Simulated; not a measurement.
# NdCo5, PBE: a self-consistent calculation at fixed positions

Program: an electronic-structure code (development build), plane waves with its own PAW datasets. The cell is a known structure type with other elements put in, then strained and with its atoms displaced. It was generated, and needn't be a real material.

## Input

Lengths are in Å, energies in eV and positions fractional. Keys for the starting density, mixing and convergence are left out.

```yaml
crystal:
  lattice:
    - [4.936621, -0.010071, 0.090482]
    - [-2.477033, 4.167967, 0.072242]
    - [0.07206, 0.108039, 3.941023]
  atoms:
    - { symbol: Nd, position: [0.995607, 0.998026, 0.993266] }
    - { symbol: Co, position: [0.339992, 0.670526, 0.003623] }
    - { symbol: Co, position: [0.653698, 0.327551, 0.975009] }
    - { symbol: Co, position: [0.498272, 0.008299, 0.507938] }
    - { symbol: Co, position: [0.487086, 0.49921, 0.51904] }
    - { symbol: Co, position: [0.991797, 0.491925, 0.499014] }
kpoints:
  mp_grid: { grid: [4, 4, 5], shift: [0.5, 0.0, 0.5] }
magnetization:
  spin_polarized: false
scf:
  occupations: { method: fermi_dirac }
  lower_state_search: "off"
hamiltonian:
  pseudopotentials: { kind: paw }
  xc: pbe
basis:
  ecutwfc: 420
```

## Result

- Free energy: -32960.4252 eV per cell, -5493.4042 eV per atom (its zero depends on the PAW datasets)
- Energy extrapolated to zero smearing: -32960.0962 eV per cell
- Valence electrons: 99
- k-points at the start of the run: 40
- Spin: not polarised

Electrons near each atom are the smooth valence density's integral over a sphere (radii in Å: Nd 1.40, Co 1.39). The spheres may overlap, only waves up to 11 Å⁻¹ are summed, and the values aren't ionic charges.

| Atom | Electrons |
|---|---|
| Nd 1 | 11.67 |
| Co 2 | 17.02 |
| Co 3 | 17.04 |
| Co 4 | 17.05 |
| Co 5 | 17.03 |
| Co 6 | 17.00 |

Long-wave Fourier components of the smooth valence density, as its integral over the cell times exp(-iG·r), in electrons:

| h k l | d, Å | Re | Im |
|---|---|---|---|
| 1 -1 0 | 4.254 | -18.9 | 0.13 |
| 1 0 0 | 4.233 | -21.2 | -0.65 |
| 0 1 0 | 4.158 | -18.9 | -1.52 |
| 0 0 1 | 3.934 | -5.44 | 4.59 |
| 1 0 1 | 2.972 | 3.33 | -2.62 |
| 0 1 1 | 2.941 | 9.02 | 0.18 |
| 1 -1 1 | 2.893 | 8.94 | 0.36 |
| 1 -1 -1 | 2.884 | 5.11 | -0.52 |
| 1 0 -1 | 2.799 | 6.28 | 3.08 |
| 0 1 -1 | 2.781 | 4.54 | 2.72 |
| 2 -1 0 | 2.467 | 16.0 | -0.58 |
| 1 -2 0 | 2.423 | 15.8 | -2.44 |
| 1 1 0 | 2.411 | 15.5 | 1.03 |
| 2 -2 0 | 2.127 | 22.3 | 2.61 |

This state isn't known to be the ground state.
